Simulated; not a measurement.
# Rb4Pd10, PBE: a self-consistent calculation at fixed positions

Program: an electronic-structure code (development build), plane waves with its own PAW datasets. The cell is a known structure type with other elements put in, then strained and with its atoms displaced. It was generated, and needn't be a real material.

## Input

Lengths are in Å, energies in eV and positions fractional. Keys for the starting density, mixing and convergence are left out.

```yaml
crystal:
  lattice:
    - [8.553679, 0.099801, -0.033015]
    - [0.068918, 5.822871, 0.073142]
    - [-0.024255, 0.077813, 6.087005]
  atoms:
    - { symbol: Rb, position: [0.251965, 0.756404, 0.802605] }
    - { symbol: Rb, position: [0.75572, 0.250534, 0.170768] }
    - { symbol: Rb, position: [0.220545, 0.28148, 0.269507] }
    - { symbol: Rb, position: [0.763884, 0.764596, 0.733133] }
    - { symbol: Pd, position: [0.967427, 0.251401, 0.669605] }
    - { symbol: Pd, position: [0.54858, 0.243492, 0.646334] }
    - { symbol: Pd, position: [0.474364, 0.745548, 0.31498] }
    - { symbol: Pd, position: [0.029568, 0.758005, 0.349537] }
    - { symbol: Pd, position: [0.246965, 0.232746, 0.7768] }
    - { symbol: Pd, position: [0.769053, 0.762777, 0.199877] }
    - { symbol: Pd, position: [0.005261, 0.008583, 0.010576] }
    - { symbol: Pd, position: [0.489828, 0.509789, 0.002706] }
    - { symbol: Pd, position: [0.496977, 0.990639, 0.009981] }
    - { symbol: Pd, position: [0.993943, 0.502591, 0.995504] }
kpoints:
  mp_grid: { grid: [2, 3, 3], shift: [0.5, 0.0, 0.5] }
magnetization:
  spin_polarized: false
scf:
  occupations: { method: fermi_dirac }
  lower_state_search: "off"
hamiltonian:
  pseudopotentials: { kind: paw }
  xc: pbe
basis:
  ecutwfc: 420
```

## Result

- Free energy: -82788.9989 eV per cell, -5913.4999 eV per atom (its zero depends on the PAW datasets)
- Energy extrapolated to zero smearing: -82788.7716 eV per cell
- Valence electrons: 216
- k-points at the start of the run: 9
- Spin: not polarised

Electrons near each atom are the smooth valence density's integral over a sphere (radii in Å: Rb 1.40, Pd 1.40). The spheres may overlap, only waves up to 11 Å⁻¹ are summed, and the values aren't ionic charges.

| Atom | Electrons |
|---|---|
| Rb 1 | 7.68 |
| Rb 2 | 7.69 |
| Rb 3 | 7.59 |
| Rb 4 | 7.59 |
| Pd 5 | 17.31 |
| Pd 6 | 17.10 |
| Pd 7 | 17.39 |
| Pd 8 | 17.31 |
| Pd 9 | 17.31 |
| Pd 10 | 17.41 |
| Pd 11 | 17.43 |
| Pd 12 | 17.35 |
| Pd 13 | 17.40 |
| Pd 14 | 17.38 |

Long-wave Fourier components of the smooth valence density, as its integral over the cell times exp(-iG·r), in electrons:

| h k l | d, Å | Re | Im |
|---|---|---|---|
| 1 0 0 | 8.552 | 5.09 | 1.36 |
| 0 0 1 | 6.085 | 42.9 | -1.73 |
| 0 1 0 | 5.820 | 3.35 | 1.42 |
| 1 0 -1 | 4.978 | -18.2 | -1.03 |
| 1 0 1 | 4.939 | 16.8 | 1.79 |
| 1 1 0 | 4.865 | -16.6 | -1.42 |
| 1 -1 0 | 4.760 | 17.2 | 2.98 |
| 2 0 0 | 4.276 | 58.0 | 1.65 |
| 0 1 1 | 4.261 | 54.4 | 4.48 |
| 0 1 -1 | 4.154 | -53.7 | 3.48 |
| 1 1 1 | 3.831 | -4.03 | -6.90 |
| 1 -1 -1 | 3.796 | 3.77 | 8.35 |
| 1 1 -1 | 3.770 | -10.1 | -5.55 |
| 1 -1 1 | 3.704 | 9.68 | 1.84 |

This state isn't known to be the ground state.
